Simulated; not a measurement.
# O6H6In2, a composed functional: a self-consistent calculation at fixed positions

Program: an electronic-structure code (development build), plane waves with its own PAW datasets. The cell is a known structure type with other elements put in, at an estimated volume. It was generated, and needn't be a real material.

## Input

Lengths are in Å, energies in eV and positions fractional. Keys for the starting density, mixing and convergence are left out.

```yaml
crystal:
  lattice:
    - [6.309156, 0.0, 0.0]
    - [-3.154578, 5.463894, 0.0]
    - [0.0, 0.0, 3.571258]
  atoms:
    - { symbol: O, position: [0.3958, 0.3116, 0.25] }
    - { symbol: O, position: [0.0842, 0.3958, 0.75] }
    - { symbol: O, position: [0.6884, 0.0842, 0.25] }
    - { symbol: O, position: [0.6042, 0.6884, 0.75] }
    - { symbol: O, position: [0.9158, 0.6042, 0.25] }
    - { symbol: O, position: [0.3116, 0.9158, 0.75] }
    - { symbol: H, position: [0.258456, 0.143656, 0.25] }
    - { symbol: H, position: [0.1148, 0.258456, 0.75] }
    - { symbol: H, position: [0.856344, 0.1148, 0.25] }
    - { symbol: H, position: [0.741544, 0.856344, 0.75] }
    - { symbol: H, position: [0.8852, 0.741544, 0.25] }
    - { symbol: H, position: [0.143656, 0.8852, 0.75] }
    - { symbol: In, position: [0.33333, 0.66667, 0.25] }
    - { symbol: In, position: [0.66666, 0.33333, 0.75] }
kpoints:
  mp_grid: { grid: [4, 4, 5], shift: [0.0, 0.0, 0.0] }
magnetization:
  spin_polarized: false
scf:
  occupations: { method: fermi_dirac }
  lower_state_search: "off"
hamiltonian:
  pseudopotentials: { kind: paw }
  xc: { exchange: { rpw86: 0.36, pbe: 0.64 }, correlation: lyp }
basis:
  ecutwfc: 420
```

## Result

- Free energy: -14739.6251 eV per cell, -1052.8304 eV per atom (its zero depends on the PAW datasets)
- Energy extrapolated to zero smearing: -14739.6246 eV per cell
- Valence electrons: 68
- k-points at the start of the run: 12
- Spin: not polarised

Electrons near each atom are the smooth valence density's integral over a sphere (radii in Å: O 0.95, H 0.66, In 1.40). The spheres may overlap, only waves up to 11 Å⁻¹ are summed, and the values aren't ionic charges.

| Atom | Electrons |
|---|---|
| O 1 | 5.79 |
| O 2 | 5.79 |
| O 3 | 5.79 |
| O 4 | 5.79 |
| O 5 | 5.79 |
| O 6 | 5.79 |
| H 7 | 1.04 |
| H 8 | 1.04 |
| H 9 | 1.04 |
| H 10 | 1.04 |
| H 11 | 1.04 |
| H 12 | 1.04 |
| In 13 | 11.10 |
| In 14 | 11.10 |

Long-wave Fourier components of the smooth valence density, as its integral over the cell times exp(-iG·r), in electrons:

| h k l | d, Å | Re | Im |
|---|---|---|---|
| 0 1 0 | 5.464 | -12.1 | 0.00 |
| 1 0 0 | 5.464 | -12.1 | 0.00 |
| 1 -1 0 | 5.464 | -12.1 | 0.00 |
| 1 1 0 | 3.155 | 4.44 | 0.00 |
| 1 -2 0 | 3.155 | 4.44 | 0.00 |
| 2 -1 0 | 3.155 | 4.44 | 0.00 |
| 0 1 1 | 2.989 | 5.03 | 0.00 |
| 0 1 -1 | 2.989 | -5.03 | 0.00 |
| 1 0 1 | 2.989 | -5.03 | 0.00 |
| 1 0 -1 | 2.989 | 5.03 | 0.00 |
| 1 -1 1 | 2.989 | 5.03 | 0.00 |
| 1 -1 -1 | 2.989 | -5.03 | 0.00 |
| 0 2 0 | 2.732 | -7.85 | 0.00 |
| 2 0 0 | 2.732 | -7.85 | 0.00 |

This state isn't known to be the ground state.
